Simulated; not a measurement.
# H8O16S4, r2SCAN: a self-consistent calculation at fixed positions

Program: an electronic-structure code (development build), plane waves with its own PAW datasets. The cell is a slab in vacuum. It was generated, and needn't be a real material.

## Input

Lengths are in Å, energies in eV and positions fractional. Keys for the starting density, mixing and convergence are left out.

```yaml
crystal:
  lattice:
    - [4.830797, 0.0, 0.0]
    - [2.079596, 8.384117, 0.0]
    - [0.0, 0.0, 19.080891]
  atoms:
    - { symbol: H, position: [0.959104, 0.691924, 0.140792] }
    - { symbol: H, position: [0.422782, 0.782509, 0.35699] }
    - { symbol: H, position: [0.294097, 0.960957, 0.205652] }
    - { symbol: H, position: [0.731911, 0.062027, 0.417811] }
    - { symbol: H, position: [0.637507, 0.4377, 0.137696] }
    - { symbol: H, position: [0.125619, 0.53576, 0.35654] }
    - { symbol: H, position: [0.309222, 0.157773, 0.072254] }
    - { symbol: H, position: [0.808204, 0.238464, 0.293771] }
    - { symbol: O, position: [0.184112, 0.720621, 0.085443] }
    - { symbol: O, position: [0.655668, 0.803123, 0.305115] }
    - { symbol: O, position: [0.523251, 0.840054, 0.010225] }
    - { symbol: O, position: [0.013971, 0.929204, 0.226443] }
    - { symbol: O, position: [0.411419, 0.411919, 0.193935] }
    - { symbol: O, position: [0.903133, 0.503811, 0.403897] }
    - { symbol: O, position: [0.58914, 0.200255, 0.046525] }
    - { symbol: O, position: [0.049352, 0.29919, 0.263205] }
    - { symbol: O, position: [0.817486, 0.698085, 0.178254] }
    - { symbol: O, position: [0.307264, 0.809805, 0.389141] }
    - { symbol: O, position: [0.503315, 0.954135, 0.190932] }
    - { symbol: O, position: [0.972041, 0.064894, 0.406634] }
    - { symbol: O, position: [0.79097, 0.423752, 0.097846] }
    - { symbol: O, position: [0.275929, 0.509591, 0.311016] }
    - { symbol: O, position: [0.100608, 0.166236, 0.083288] }
    - { symbol: O, position: [0.574203, 0.267338, 0.306865] }
    - { symbol: S, position: [0.303351, 0.758724, 0.026304] }
    - { symbol: S, position: [0.782434, 0.869444, 0.241618] }
    - { symbol: S, position: [0.827632, 0.261117, 0.032449] }
    - { symbol: S, position: [0.275869, 0.363245, 0.256015] }
kpoints:
  mp_grid: { grid: [4, 2, 1], shift: [0.5, 0.5, 0.0] }
magnetization:
  spin_polarized: false
scf:
  occupations: { method: fermi_dirac }
  lower_state_search: "off"
hamiltonian:
  pseudopotentials: { kind: paw }
  xc: r2scan
basis:
  ecutwfc: 500
```

## Result

- Free energy: -12815.7129 eV per cell, -457.7040 eV per atom (its zero depends on the PAW datasets)
- Energy extrapolated to zero smearing: -12815.4360 eV per cell
- Valence electrons: 128
- k-points at the start of the run: 4
- Spin: not polarised

Electrons near each atom are the smooth valence density's integral over a sphere (radii in Å: H 0.66, O 0.95, S 1.32). The spheres may overlap, only waves up to 11 Å⁻¹ are summed, and the values aren't ionic charges.

| Atom | Electrons |
|---|---|
| H 1 | 1.03 |
| H 2 | 1.54 |
| H 3 | 0.89 |
| H 4 | 0.63 |
| H 5 | 0.86 |
| H 6 | 0.75 |
| H 7 | 0.92 |
| H 8 | 0.72 |
| O 9 | 6.07 |
| O 10 | 5.78 |
| O 11 | 5.86 |
| O 12 | 6.05 |
| O 13 | 5.91 |
| O 14 | 5.19 |
| O 15 | 6.02 |
| O 16 | 6.10 |
| O 17 | 5.77 |
| O 18 | 5.66 |
| O 19 | 5.86 |
| O 20 | 5.32 |
| O 21 | 5.74 |
| O 22 | 5.81 |
| O 23 | 5.88 |
| O 24 | 5.72 |
| S 25 | 8.35 |
| S 26 | 8.45 |
| S 27 | 7.25 |
| S 28 | 9.21 |

Long-wave Fourier components of the smooth valence density, as its integral over the cell times exp(-iG·r), in electrons:

| h k l | d, Å | Re | Im |
|---|---|---|---|
| 0 0 1 | 19.081 | 24.7 | -86.7 |
| 0 0 2 | 9.540 | -14.9 | -8.62 |
| 0 1 0 | 8.384 | 1.29 | 1.54 |
| 0 1 1 | 7.676 | 3.21 | 0.44 |
| 0 1 -1 | 7.676 | 2.62 | -3.76 |
| 0 0 3 | 6.360 | 18.8 | -11.1 |
| 0 1 2 | 6.298 | 2.45 | -0.53 |
| 0 1 -2 | 6.298 | 7.38 | 0.97 |
| 0 1 3 | 5.067 | -0.76 | -2.52 |
| 0 1 -3 | 5.067 | 0.18 | -4.22 |
| 0 0 4 | 4.770 | 7.16 | -13.5 |
| 1 0 0 | 4.689 | 0.25 | 1.06 |
| 1 1 0 | 4.590 | 2.64 | -2.23 |
| 1 0 1 | 4.553 | -7.78 | 0.18 |

This state isn't known to be the ground state.
